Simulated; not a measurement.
# Au2Sr6S4, r2SCAN: a self-consistent calculation at fixed positions

Program: an electronic-structure code (development build), plane waves with its own PAW datasets. The cell is a slab in vacuum. It was generated, and needn't be a real material.

## Input

Lengths are in Å, energies in eV and positions fractional. Keys for the starting density, mixing and convergence are left out.

```yaml
crystal:
  lattice:
    - [7.365892, 0.0, 0.0]
    - [-3.572574, -7.449734, 0.0]
    - [0.0, 0.0, 21.95393248]
  atoms:
    - { symbol: Au, position: [0.852471, 0.795719, 0.51871218] }
    - { symbol: Au, position: [0.395836, 0.754606, 0.52756892] }
    - { symbol: Sr, position: [0.25929, 0.009488, 0.38034408] }
    - { symbol: Sr, position: [0.740041, 0.969589, 0.38941727] }
    - { symbol: S, position: [0.916466, 0.858017, 0.61965592] }
    - { symbol: S, position: [0.856033, 0.722192, 0.42484847] }
    - { symbol: S, position: [0.232413, 0.444547, 0.55559295] }
    - { symbol: S, position: [0.537574, 0.104448, 0.49062399] }
    - { symbol: Sr, position: [0.338668, 0.138961, 0.57719897] }
    - { symbol: Sr, position: [0.935076, 0.409028, 0.45395544] }
    - { symbol: Sr, position: [0.450477, 0.420516, 0.45588021] }
    - { symbol: Sr, position: [0.815551, 0.125442, 0.59407698] }
kpoints:
  mp_grid: { grid: [3, 3, 1], shift: [0.5, 0.5, 0.0] }
magnetization:
  spin_polarized: false
scf:
  occupations: { method: fermi_dirac }
hamiltonian:
  pseudopotentials: { kind: paw }
  xc: r2scan
basis:
  ecutwfc: 500
efield:
  axis: 3
  dipole_correction: true
```

## Result

- Free energy: -51288.9370 eV per cell, -4274.0781 eV per atom (its zero depends on the PAW datasets)
- Energy extrapolated to zero smearing: -51288.7938 eV per cell
- Valence electrons: 122
- k-points at the start of the run: 5
- Spin: not polarised

Electrons near each atom are the smooth valence density's integral over a sphere (radii in Å: Au 1.40, Sr 1.40, S 1.32). The spheres may overlap, only waves up to 11 Å⁻¹ are summed, and the values aren't ionic charges.

| Atom | Electrons |
|---|---|
| Au 1 | 18.14 |
| Au 2 | 17.82 |
| Sr 3 | 7.98 |
| Sr 4 | 8.05 |
| S 5 | 5.42 |
| S 6 | 5.69 |
| S 7 | 5.40 |
| S 8 | 5.47 |
| Sr 9 | 8.14 |
| Sr 10 | 8.01 |
| Sr 11 | 8.08 |
| Sr 12 | 8.06 |

Long-wave Fourier components of the smooth valence density, as its integral over the cell times exp(-iG·r), in electrons:

| h k l | d, Å | Re | Im |
|---|---|---|---|
| 0 0 1 | 21.954 | -109 | 0.09 |
| 0 0 2 | 10.977 | 75.3 | -2.55 |
| 0 1 0 | 7.450 | 20.5 | 18.9 |
| 0 0 3 | 7.318 | -37.9 | 7.40 |
| 0 1 1 | 7.055 | -15.5 | -18.2 |
| 0 1 -1 | 7.055 | -13.7 | -19.0 |
| 1 0 0 | 6.642 | -2.34 | 7.11 |
| 1 -1 0 | 6.564 | 10.7 | 4.28 |
| 1 0 1 | 6.357 | 4.64 | -4.54 |
| 1 0 -1 | 6.357 | 2.48 | -7.60 |
| 1 -1 1 | 6.289 | -13.7 | -3.02 |
| 1 -1 -1 | 6.289 | -4.14 | -6.19 |
| 0 1 2 | 6.164 | 3.13 | 15.3 |
| 0 1 -2 | 6.164 | -1.38 | 21.0 |

This state isn't known to be the ground state.
